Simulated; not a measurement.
# Ge2S4, r2SCAN0: a self-consistent calculation at fixed positions

Program: an electronic-structure code (development build), plane waves with its own PAW datasets. The cell is a known structure type with other elements put in, at an estimated volume. It was generated, and needn't be a real material.

## Input

Lengths are in Å, energies in eV and positions fractional. Keys for the starting density, mixing and convergence are left out.

```yaml
crystal:
  lattice:
    - [0.0, 0.0, 5.591397]
    - [4.829392, -2.851209, 2.795698]
    - [4.829392, 2.851209, -2.795698]
  atoms:
    - { symbol: Ge, position: [0.25, 0.0, 0.0] }
    - { symbol: Ge, position: [0.75, 0.0, 0.0] }
    - { symbol: S, position: [0.217, 0.9, 0.334] }
    - { symbol: S, position: [0.783, 0.1, 0.666] }
    - { symbol: S, position: [0.283, 0.334, 0.9] }
    - { symbol: S, position: [0.717, 0.666, 0.1] }
kpoints:
  mp_grid: { grid: [3, 2, 2], shift: [0, 0, 0] }
magnetization:
  spin_polarized: false
scf:
  occupations: { method: cold, width: 0.2186 }
hamiltonian:
  pseudopotentials: { kind: paw }
  xc: r2scan0
basis:
  ecutwfc: 500
```

## Result

The hybrid ran on the mesh above. Its free energy and density were then corrected to a 5×4×4 mesh, by adding the change that an r2SCAN run showed between the two meshes.

- Free energy: -12228.4094 eV per cell, -2038.0682 eV per atom (its zero depends on the PAW datasets)
- Valence electrons: 52
- k-points at the start of the run: 6
- Spin: not polarised

Electrons near each atom are the smooth valence density's integral over a sphere (radii in Å: Ge 1.40, S 1.32). The spheres may overlap, only waves up to 11 Å⁻¹ are summed, and the values aren't ionic charges.

| Atom | Electrons |
|---|---|
| Ge 1 | 13.56 |
| Ge 2 | 13.56 |
| S 3 | 5.46 |
| S 4 | 5.46 |
| S 5 | 5.46 |
| S 6 | 5.46 |

Long-wave Fourier components of the smooth valence density, as the integral over the cell of the density times exp(-iG·r), in electrons:

| h k l | d, Å | Re | Im |
|---|---|---|---|
| 0 0 1 | 4.910 | 26.1 | 0.00 |
| 0 1 0 | 4.910 | 26.1 | 0.00 |
| 0 1 1 | 4.829 | 25.2 | 0.00 |
| 1 0 -2 | 3.077 | -10.6 | 0.00 |
| 1 -1 -1 | 3.077 | 10.6 | 0.00 |
| 1 1 1 | 3.077 | -10.6 | 0.00 |
| 1 2 0 | 3.077 | 10.6 | 0.00 |
| 0 1 -1 | 2.851 | 10.3 | 0.00 |
| 0 1 2 | 2.804 | 17.1 | 0.00 |
| 0 2 1 | 2.804 | 17.1 | 0.00 |
| 2 1 -1 | 2.796 | -8.76 | 0.00 |
| 1 0 1 | 2.457 | -2.15 | 0.00 |
| 1 1 -2 | 2.457 | -2.15 | 0.00 |
| 1 2 -1 | 2.457 | 2.15 | 0.00 |

This state isn't known to be the ground state.
